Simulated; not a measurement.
# PbPdTe6, PBE0: a self-consistent calculation at fixed positions

Program: an electronic-structure code (development build), plane waves with its own PAW datasets. The cell is a known structure type with other elements put in, at an estimated volume. It was generated, and needn't be a real material.

## Input

Lengths are in Å, energies in eV and positions fractional. Keys for the starting density, mixing and convergence are left out.

```yaml
crystal:
  lattice:
    - [3.432216, 5.944769, 0.0]
    - [-3.432216, 5.944769, 0.0]
    - [0.0, -3.963175, 6.148568]
  atoms:
    - { symbol: Pb, position: [0.5, 0.5, 0.5] }
    - { symbol: Pd, position: [0.0, 0.0, 0.0] }
    - { symbol: Te, position: [0.239, 0.619, 0.76] }
    - { symbol: Te, position: [0.902, 0.239, 0.76] }
    - { symbol: Te, position: [0.619, 0.902, 0.76] }
    - { symbol: Te, position: [0.761, 0.381, 0.24] }
    - { symbol: Te, position: [0.098, 0.761, 0.24] }
    - { symbol: Te, position: [0.381, 0.098, 0.24] }
kpoints:
  mp_grid: { grid: [2, 2, 2], shift: [0, 0, 0] }
magnetization:
  spin_polarized: false
scf:
  occupations: { method: gaussian, width: 0.0596 }
hamiltonian:
  pseudopotentials: { kind: paw }
  xc: pbe0
basis:
  ecutwfc: 420
```

## Result

The hybrid ran on the mesh above. Its free energy and density were then corrected to a 3×3×3 mesh, by adding the change that a PBE run showed between the two meshes.

- Free energy: -60778.5012 eV per cell, -7597.3126 eV per atom (its zero depends on the PAW datasets)
- Valence electrons: 128
- k-points at the start of the run: 4
- Spin: not polarised

Electrons near each atom are the smooth valence density's integral over a sphere (radii in Å: Pb 1.40, Pd 1.40, Te 1.40). The spheres may overlap, only waves up to 11 Å⁻¹ are summed, and the values aren't ionic charges.

| Atom | Electrons |
|---|---|
| Pb 1 | 12.26 |
| Pd 2 | 17.68 |
| Te 3 | 14.02 |
| Te 4 | 14.02 |
| Te 5 | 14.02 |
| Te 6 | 14.02 |
| Te 7 | 14.02 |
| Te 8 | 14.02 |

Long-wave Fourier components of the smooth valence density, as its integral over the cell times exp(-iG·r), in electrons:

| h k l | d, Å | Re | Im |
|---|---|---|---|
| 0 0 1 | 6.149 | 9.56 | 0.00 |
| 0 1 0 | 5.658 | 8.44 | 0.00 |
| 1 1 -1 | 5.658 | 8.44 | 0.00 |
| 1 0 0 | 5.658 | 8.44 | 0.00 |
| 0 1 -1 | 4.997 | 32.6 | 0.00 |
| 1 1 0 | 4.997 | 32.6 | 0.00 |
| 1 0 -1 | 4.997 | 32.6 | 0.00 |
| 0 1 1 | 3.644 | 16.6 | 0.00 |
| 1 0 1 | 3.644 | 16.6 | 0.00 |
| 1 1 -2 | 3.644 | 16.6 | 0.00 |
| 1 2 -1 | 3.432 | -8.94 | 0.00 |
| 1 -1 0 | 3.432 | -8.94 | 0.00 |
| 2 1 -1 | 3.432 | -8.94 | 0.00 |
| 0 1 -2 | 3.135 | 1.98 | 0.00 |

This state isn't known to be the ground state.
